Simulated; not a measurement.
# Li2Cu2O6, r2SCAN +U: a self-consistent calculation at fixed positions

Program: an electronic-structure code (development build), plane waves with its own PAW datasets. The cell is a known structure type with other elements put in, at an estimated volume. It was generated, and needn't be a real material.

## Input

Lengths are in Å, energies in eV and positions fractional. Keys for the starting density, mixing and convergence are left out.

```yaml
crystal:
  lattice:
    - [3.63474901, 3.63474901, 0.0]
    - [3.63474901, -3.63474901, 0.0]
    - [0.0, 0.0, 3.63474901]
  atoms:
    - { symbol: Li, position: [0.0, 0.0, 0.0] }
    - { symbol: Li, position: [0.5, 0.5, 0.0] }
    - { symbol: Cu, position: [0.0, 0.5, 0.5] }
    - { symbol: Cu, position: [0.5, 0.0, 0.5] }
    - { symbol: O, position: [0.0, 0.5, 0.0] }
    - { symbol: O, position: [0.5, 0.0, 0.0] }
    - { symbol: O, position: [0.25, 0.75, 0.5] }
    - { symbol: O, position: [0.75, 0.25, 0.5] }
    - { symbol: O, position: [0.25, 0.25, 0.5] }
    - { symbol: O, position: [0.75, 0.75, 0.5] }
kpoints:
  mp_grid: { grid: [4, 4, 5], shift: [0.0, 0.0, 0.5] }
magnetization:
  spin_polarized: true
scf:
  occupations: { method: fermi_dirac }
hamiltonian:
  pseudopotentials: { kind: paw }
  xc: r2scan
  hubbard:
    projectors: all-electron-ortho-atomic
    sites: [{ species: Cu, l: d, u_eff: 5.45 }]
basis:
  ecutwfc: 500
```

## Result

- Free energy: -17068.0973 eV per cell, -1706.8097 eV per atom (its zero depends on the PAW datasets)
- Energy extrapolated to zero smearing: -17068.0083 eV per cell
- Valence electrons: 80
- k-points at the start of the run: 18
- Spin: collinear
- Total spin moment of the cell: about 3.5 μB

Electrons near each atom are the smooth valence density's integral over a sphere (radii in Å: Li 1.40, Cu 1.40, O 0.95). The spheres may overlap, only waves up to 11 Å⁻¹ are summed, and the values aren't ionic charges. The spin moments are the program's own, from other spheres that don't overlap.

| Atom | Electrons | Spin moment, μB |
|---|---|---|
| Li 1 | 2.53 | -0.01 |
| Li 2 | 2.53 | -0.01 |
| Cu 3 | 20.78 | 0.10 |
| Cu 4 | 20.78 | 0.10 |
| O 5 | 5.57 | 0.51 |
| O 6 | 5.57 | 0.51 |
| O 7 | 5.57 | 0.50 |
| O 8 | 5.57 | 0.50 |
| O 9 | 5.57 | 0.50 |
| O 10 | 5.57 | 0.50 |

Long-wave Fourier components of the smooth valence density, as its integral over the cell times exp(-iG·r), in electrons:

| h k l | d, Å | Re | Im |
|---|---|---|---|
| 1 1 0 | 3.635 | -36.7 | 0.00 |
| 1 -1 0 | 3.635 | -36.7 | 0.00 |
| 0 0 1 | 3.635 | -36.7 | 0.00 |
| 0 2 0 | 2.570 | 22.0 | 0.00 |
| 1 1 1 | 2.570 | 22.0 | 0.00 |
| 1 1 -1 | 2.570 | 22.0 | 0.00 |
| 1 -1 1 | 2.570 | 22.0 | 0.00 |
| 1 -1 -1 | 2.570 | 22.0 | 0.00 |
| 2 0 0 | 2.570 | 22.0 | 0.00 |
| 0 2 1 | 2.099 | -1.50 | 0.00 |
| 0 2 -1 | 2.099 | -1.50 | 0.00 |
| 2 0 1 | 2.099 | -1.50 | 0.00 |
| 2 0 -1 | 2.099 | -1.50 | 0.00 |
| 2 2 0 | 1.817 | 39.2 | 0.00 |

This state isn't known to be the ground state.
